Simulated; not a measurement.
# CoSe4Cu2Ge, a composed functional: a self-consistent calculation at fixed positions

Program: an electronic-structure code (development build), plane waves with its own PAW datasets. The cell is a known structure type with other elements put in, at an estimated volume. It was generated, and needn't be a real material.

## Input

Lengths are in Å, energies in eV and positions fractional. Keys for the starting density, mixing and convergence are left out.

```yaml
crystal:
  lattice:
    - [0.0, 5.532077, 0.0]
    - [5.532077, 0.0, 0.0]
    - [2.766038, 2.766038, -5.469137]
  atoms:
    - { symbol: Co, position: [0.0, 0.0, 0.0] }
    - { symbol: Se, position: [0.387, 0.387, 0.736] }
    - { symbol: Se, position: [0.613, 0.123, 0.264] }
    - { symbol: Se, position: [0.877, 0.877, 0.736] }
    - { symbol: Se, position: [0.123, 0.613, 0.264] }
    - { symbol: Cu, position: [0.75, 0.25, 0.5] }
    - { symbol: Cu, position: [0.25, 0.75, 0.5] }
    - { symbol: Ge, position: [0.5, 0.5, 0.0] }
kpoints:
  mp_grid: { grid: [4, 4, 4], shift: [0.0, 0.0, 0.0] }
magnetization:
  spin_polarized: false
scf:
  occupations: { method: tetrahedron }
  lower_state_search: "off"
hamiltonian:
  pseudopotentials: { kind: paw }
  xc:
    exchange: { pbe: { weight: 1.0, kappa: 0.556, mu: 0.2616 } }
    correlation: pbe
basis:
  ecutwfc: 420
```

## Result

- Free energy: -44653.0481 eV per cell, -5581.6310 eV per atom (its zero depends on the PAW datasets)
- Valence electrons: 133
- k-points at the start of the run: 13
- Spin: not polarised

Electrons near each atom are the smooth valence density's integral over a sphere (radii in Å: Co 1.39, Se 1.40, Cu 1.40, Ge 1.40). The spheres may overlap, only waves up to 11 Å⁻¹ are summed, and the values aren't ionic charges.

| Atom | Electrons |
|---|---|
| Co 1 | 16.43 |
| Se 2 | 15.16 |
| Se 3 | 15.16 |
| Se 4 | 15.16 |
| Se 5 | 15.16 |
| Cu 6 | 18.80 |
| Cu 7 | 18.80 |
| Ge 8 | 13.08 |

Long-wave Fourier components of the smooth valence density, as its integral over the cell times exp(-iG·r), in electrons:

| h k l | d, Å | Re | Im |
|---|---|---|---|
| 0 0 1 | 5.469 | -12.1 | 0.00 |
| 1 0 1 | 4.937 | 2.07 | 0.00 |
| 0 1 0 | 4.937 | 2.07 | 0.00 |
| 0 1 1 | 4.937 | 2.07 | 0.00 |
| 1 0 0 | 4.937 | 2.07 | 0.00 |
| 1 1 1 | 3.912 | -7.20 | 0.00 |
| 1 -1 0 | 3.912 | -7.20 | 0.00 |
| 1 1 2 | 3.182 | 52.7 | -44.9 |
| 1 -1 1 | 3.182 | 52.7 | 44.9 |
| 1 1 0 | 3.182 | 52.7 | 44.9 |
| 1 -1 -1 | 3.182 | 52.7 | -44.9 |
| 0 1 2 | 3.044 | 4.14 | 0.00 |
| 0 1 -1 | 3.044 | 4.14 | 0.00 |
| 1 0 2 | 3.044 | 4.14 | 0.00 |

This state isn't known to be the ground state.
